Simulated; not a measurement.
# O8Cu2Se2, PBEsol: a self-consistent calculation at fixed positions

Program: an electronic-structure code (development build), plane waves with its own PAW datasets. The cell is a slab in vacuum. It was generated, and needn't be a real material.

## Input

Lengths are in Å, energies in eV and positions fractional. Keys for the starting density, mixing and convergence are left out.

```yaml
crystal:
  lattice:
    - [4.57319, 0.0, 0.0]
    - [-0.005142, 4.631418, 0.0]
    - [0.0, 0.0, 22.12831173]
  atoms:
    - { symbol: O, position: [0.658213, 0.389304, 0.3862369] }
    - { symbol: O, position: [0.328745, 0.918638, 0.5241091] }
    - { symbol: Cu, position: [0.885298, 0.006867, 0.38595958] }
    - { symbol: Cu, position: [0.161067, 0.491114, 0.53128874] }
    - { symbol: O, position: [0.328782, 0.806507, 0.38412329] }
    - { symbol: O, position: [0.713893, 0.352163, 0.52532455] }
    - { symbol: Se, position: [0.358568, 0.446341, 0.38504081] }
    - { symbol: Se, position: [0.632683, 0.969034, 0.52581735] }
    - { symbol: O, position: [0.814234, 0.855546, 0.57681871] }
    - { symbol: O, position: [0.16769, 0.328954, 0.61587671] }
    - { symbol: O, position: [0.787285, 0.825884, 0.46712356] }
    - { symbol: O, position: [0.179501, 0.327704, 0.44626294] }
kpoints:
  mp_grid: { grid: [4, 4, 1], shift: [0.0, 0.0, 0.0] }
magnetization:
  spin_polarized: false
scf:
  occupations: { method: fermi_dirac }
  lower_state_search: "off"
hamiltonian:
  pseudopotentials: { kind: paw }
  xc: pbesol
efield:
  axis: 3
  dipole_correction: true
basis:
  ecutwfc: 420
```

## Result

- Free energy: -28488.0619 eV per cell, -2374.0052 eV per atom (its zero depends on the PAW datasets)
- Energy extrapolated to zero smearing: -28487.8247 eV per cell
- Valence electrons: 118
- k-points at the start of the run: 10
- Spin: not polarised

Electrons near each atom are the smooth valence density's integral over a sphere (radii in Å: O 0.95, Cu 1.40, Se 1.40). The spheres may overlap, only waves up to 11 Å⁻¹ are summed, and the values aren't ionic charges.

| Atom | Electrons |
|---|---|
| O 1 | 6.27 |
| O 2 | 6.23 |
| Cu 3 | 18.21 |
| Cu 4 | 18.31 |
| O 5 | 5.70 |
| O 6 | 5.54 |
| Se 7 | 18.50 |
| Se 8 | 19.85 |
| O 9 | 5.94 |
| O 10 | 5.17 |
| O 11 | 5.81 |
| O 12 | 5.73 |

Long-wave Fourier components of the smooth valence density, as its integral over the cell times exp(-iG·r), in electrons:

| h k l | d, Å | Re | Im |
|---|---|---|---|
| 0 0 1 | 22.128 | -102 | -19.0 |
| 0 0 2 | 11.064 | 62.8 | 25.0 |
| 0 0 3 | 7.376 | -18.6 | -12.7 |
| 0 0 4 | 5.532 | -11.0 | -12.7 |
| 0 1 0 | 4.631 | 0.50 | -3.84 |
| 1 0 0 | 4.573 | 3.54 | -2.60 |
| 0 1 1 | 4.533 | -2.14 | 0.02 |
| 0 1 -1 | 4.533 | 1.16 | 4.30 |
| 1 0 1 | 4.479 | -1.28 | 3.95 |
| 1 0 -1 | 4.479 | -4.36 | -0.42 |
| 0 0 5 | 4.426 | 16.8 | 39.0 |
| 0 1 2 | 4.272 | 3.49 | 5.16 |
| 0 1 -2 | 4.272 | -2.79 | -1.36 |
| 1 0 2 | 4.226 | -1.36 | -2.70 |

This state isn't known to be the ground state.
